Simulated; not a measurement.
# Y2Ga3Mg3, r2SCAN: a self-consistent calculation at fixed positions

Program: an electronic-structure code (development build), plane waves with its own PAW datasets. The cell is a crystal's, with a point defect. It was generated, and needn't be a real material.

## Input

Lengths are in Å, energies in eV and positions fractional. Keys for the starting density, mixing and convergence are left out.

```yaml
crystal:
  lattice:
    - [3.660141, 6.37681, -0.171934]
    - [-3.913101, 6.522857, -0.307792]
    - [0.08262, -0.168436, 4.335543]
  atoms:
    - { symbol: "Y", position: [0.587843, 0.409474, 0.495539] }
    - { symbol: "Y", position: [0.425545, 0.002239, 0.503265] }
    - { symbol: Ga, position: [0.322394, 0.350451, 0.01293] }
    - { symbol: Ga, position: [0.67627, 0.664223, 0.018241] }
    - { symbol: Ga, position: [0.011666, 0.00145, 0.489446] }
    - { symbol: Mg, position: [0.255474, 0.744199, 0.008763] }
    - { symbol: Mg, position: [0.759831, 0.002933, 0.993274] }
    - { symbol: Mg, position: [0.003361, 0.246048, 0.982667] }
kpoints:
  mp_grid: { grid: [3, 3, 4], shift: [0.0, 0.5, 0.5] }
magnetization:
  spin_polarized: false
scf:
  occupations: { method: fermi_dirac }
  lower_state_search: "off"
hamiltonian:
  pseudopotentials: { kind: paw }
  xc: r2scan
basis:
  ecutwfc: 500
```

## Result

- Free energy: -24870.9832 eV per cell, -3108.8729 eV per atom (its zero depends on the PAW datasets)
- Energy extrapolated to zero smearing: -24870.8881 eV per cell
- Valence electrons: 91
- k-points at the start of the run: 18
- Spin: not polarised

Electrons near each atom are the smooth valence density's integral over a sphere (radii in Å: Y 1.40, Ga 1.40, Mg 1.40). The spheres may overlap, only waves up to 11 Å⁻¹ are summed, and the values aren't ionic charges.

| Atom | Electrons |
|---|---|
| Y 1 | 8.77 |
| Y 2 | 8.75 |
| Ga 3 | 11.96 |
| Ga 4 | 11.92 |
| Ga 5 | 12.06 |
| Mg 6 | 8.89 |
| Mg 7 | 8.91 |
| Mg 8 | 8.90 |

Long-wave Fourier components of the smooth valence density, as its integral over the cell times exp(-iG·r), in electrons:

| h k l | d, Å | Re | Im |
|---|---|---|---|
| 0 1 0 | 6.629 | 9.15 | -4.71 |
| 1 1 0 | 6.432 | 10.6 | -4.26 |
| 1 0 0 | 6.419 | -5.04 | -0.46 |
| 0 0 1 | 4.324 | 20.5 | -2.10 |
| 1 2 0 | 3.791 | 12.0 | 6.08 |
| 1 -1 0 | 3.783 | 20.4 | 7.54 |
| 0 1 -1 | 3.742 | -16.2 | 2.91 |
| 1 1 -1 | 3.720 | -12.7 | 4.35 |
| 2 1 0 | 3.673 | 20.4 | -8.28 |
| 1 0 -1 | 3.599 | 0.09 | -1.09 |
| 1 0 1 | 3.574 | -0.63 | 1.19 |
| 0 1 1 | 3.512 | -12.6 | 4.74 |
| 1 1 1 | 3.470 | -11.6 | 3.36 |
| 0 2 0 | 3.314 | 3.01 | 4.31 |

This state isn't known to be the ground state.
